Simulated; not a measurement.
# Au5Ba, r2SCANh: a self-consistent calculation at fixed positions

Program: an electronic-structure code (development build), plane waves with its own PAW datasets. The cell is strained, with displaced atoms. It was generated, and needn't be a real material.

## Input

Lengths are in Å, energies in eV and positions fractional. Keys for the starting density, mixing and convergence are left out.

```yaml
crystal:
  lattice:
    - [2.71712, 4.772477, 0.042554]
    - [-2.834275, 4.840117, -0.083192]
    - [0.100375, -0.018729, 4.434851]
  atoms:
    - { symbol: Au, position: [0.326459, 0.303784, 0.996723] }
    - { symbol: Au, position: [0.693929, 0.655216, 0.038693] }
    - { symbol: Ba, position: [0.046586, 0.015615, 0.020956] }
    - { symbol: Au, position: [0.514586, 0.465957, 0.521626] }
    - { symbol: Au, position: [0.487424, 0.995362, 0.551795] }
    - { symbol: Au, position: [0.999809, 0.458322, 0.514594] }
kpoints:
  mp_grid: { grid: [3, 2, 3], shift: [0, 0, 0] }
magnetization:
  spin_polarized: false
scf:
  occupations: { method: fermi_dirac }
hamiltonian:
  pseudopotentials: { kind: paw }
  xc: r2scanh
basis:
  ecutwfc: 500
```

## Result

The hybrid ran on the mesh above. Its free energy and density were then corrected to a 4×4×4 mesh, by adding the change that an r2SCAN run showed between the two meshes.

- Free energy: -71777.0437 eV per cell, -11962.8406 eV per atom (its zero depends on the PAW datasets)
- Valence electrons: 105
- k-points at the start of the run: 10
- Spin: not polarised

Electrons near each atom are the smooth valence density's integral over a sphere (radii in Å: Au 1.40, Ba 1.40). The spheres may overlap, only waves up to 11 Å⁻¹ are summed, and the values aren't ionic charges.

| Atom | Electrons |
|---|---|
| Au 1 | 18.22 |
| Au 2 | 18.07 |
| Ba 3 | 7.50 |
| Au 4 | 18.01 |
| Au 5 | 18.18 |
| Au 6 | 18.16 |

Long-wave Fourier components of the smooth valence density, as its integral over the cell times exp(-iG·r), in electrons:

| h k l | d, Å | Re | Im |
|---|---|---|---|
| 0 1 0 | 4.854 | -22.4 | -9.36 |
| 1 1 0 | 4.805 | -29.1 | -7.55 |
| 1 0 0 | 4.754 | -22.0 | -0.76 |
| 0 0 1 | 4.431 | -8.68 | 4.14 |
| 0 1 -1 | 3.346 | 2.12 | 1.08 |
| 1 0 1 | 3.300 | 8.68 | -5.22 |
| 1 1 -1 | 3.270 | 1.76 | 3.13 |
| 1 1 1 | 3.245 | -2.88 | -1.48 |
| 0 1 1 | 3.204 | 8.32 | 5.72 |
| 1 0 -1 | 3.187 | 2.31 | 3.07 |
| 1 2 0 | 2.803 | 11.8 | 3.15 |
| 1 -1 0 | 2.773 | 13.1 | -5.73 |
| 2 1 0 | 2.745 | 12.3 | -2.86 |
| 0 2 0 | 2.427 | 17.2 | 5.88 |

This state isn't known to be the ground state.
